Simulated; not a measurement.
# In3Rh3Dy3, r2SCAN +U: a self-consistent calculation at fixed positions

Program: an electronic-structure code (development build), plane waves with its own PAW datasets. The cell is strained, with displaced atoms. It was generated, and needn't be a real material.

## Input

Lengths are in Å, energies in eV and positions fractional. Keys for the starting density, mixing and convergence are left out.

```yaml
crystal:
  lattice:
    - [7.307997, -0.043342, -0.014415]
    - [-3.691534, 6.337288, -0.02359]
    - [-0.007489, -0.018476, 3.882474]
  atoms:
    - { symbol: In, position: [0.238156, 0.967368, 0.019775], spin: 0.0 }
    - { symbol: In, position: [0.777648, 0.735683, 0.948517], spin: 0.0 }
    - { symbol: In, position: [0.003827, 0.255802, 0.979201], spin: 0.0 }
    - { symbol: Rh, position: [0.986641, 0.968775, 0.439518], spin: 1.0 }
    - { symbol: Rh, position: [0.353354, 0.683406, 0.013433], spin: 1.0 }
    - { symbol: Rh, position: [0.657883, 0.302429, 0.060856], spin: 1.0 }
    - { symbol: Dy, position: [0.559524, 0.960573, 0.529017], spin: 5.0 }
    - { symbol: Dy, position: [0.455098, 0.451768, 0.516767], spin: 5.0 }
    - { symbol: Dy, position: [0.998433, 0.60896, 0.498332], spin: 5.0 }
kpoints:
  mp_grid: { grid: [3, 3, 5], shift: [0.5, 0.0, 0.5] }
magnetization:
  spin_polarized: true
scf:
  occupations: { method: fermi_dirac }
hamiltonian:
  pseudopotentials: { kind: paw }
  xc: r2scan
  hubbard:
    projectors: all-electron-ortho-atomic
    sites:
      - { species: Dy, l: f, u_eff: 3.29 }
      - { species: Rh, l: d, u_eff: 2.08 }
basis:
  ecutwfc: 500
```

## Result

- Free energy: -67936.2544 eV per cell, -7548.4727 eV per atom (its zero depends on the PAW datasets)
- Energy extrapolated to zero smearing: -67936.1761 eV per cell
- Valence electrons: 150
- k-points at the start of the run: 23
- Spin: collinear
- Total spin moment of the cell: about 15.6 μB

Electrons near each atom are the smooth valence density's integral over a sphere (radii in Å: In 1.40, Rh 1.40, Dy 1.40). The spheres may overlap, only waves up to 11 Å⁻¹ are summed, and the values aren't ionic charges. The spin moments are the program's own, from other spheres that don't overlap.

| Atom | Electrons | Spin moment, μB |
|---|---|---|
| In 1 | 11.85 | 0.00 |
| In 2 | 11.95 | 0.00 |
| In 3 | 11.56 | 0.00 |
| Rh 4 | 16.69 | 0.00 |
| Rh 5 | 16.60 | -0.06 |
| Rh 6 | 16.43 | -0.05 |
| Dy 7 | 17.89 | 5.04 |
| Dy 8 | 17.78 | 5.07 |
| Dy 9 | 17.90 | 5.04 |

Long-wave Fourier components of the smooth valence density, as its integral over the cell times exp(-iG·r), in electrons:

| h k l | d, Å | Re | Im |
|---|---|---|---|
| 1 -1 0 | 6.358 | -2.52 | -4.63 |
| 0 1 0 | 6.315 | 0.12 | 14.9 |
| 1 0 0 | 6.293 | -3.97 | 3.23 |
| 0 0 1 | 3.882 | -3.81 | -3.71 |
| 1 -2 0 | 3.667 | 1.40 | 5.37 |
| 2 -1 0 | 3.654 | 15.5 | -10.6 |
| 1 1 0 | 3.629 | 15.9 | 5.53 |
| 0 1 -1 | 3.322 | 2.12 | -5.55 |
| 1 0 -1 | 3.316 | -1.32 | 0.64 |
| 1 -1 1 | 3.316 | -15.1 | 3.13 |
| 1 -1 -1 | 3.311 | -3.14 | 1.08 |
| 0 1 1 | 3.293 | -5.50 | -10.8 |
| 1 0 1 | 3.292 | -2.98 | -6.66 |
| 2 -2 0 | 3.179 | 13.0 | -3.37 |

This state isn't known to be the ground state. An open f shell has many self-consistent states, and a run often ends in a higher one.
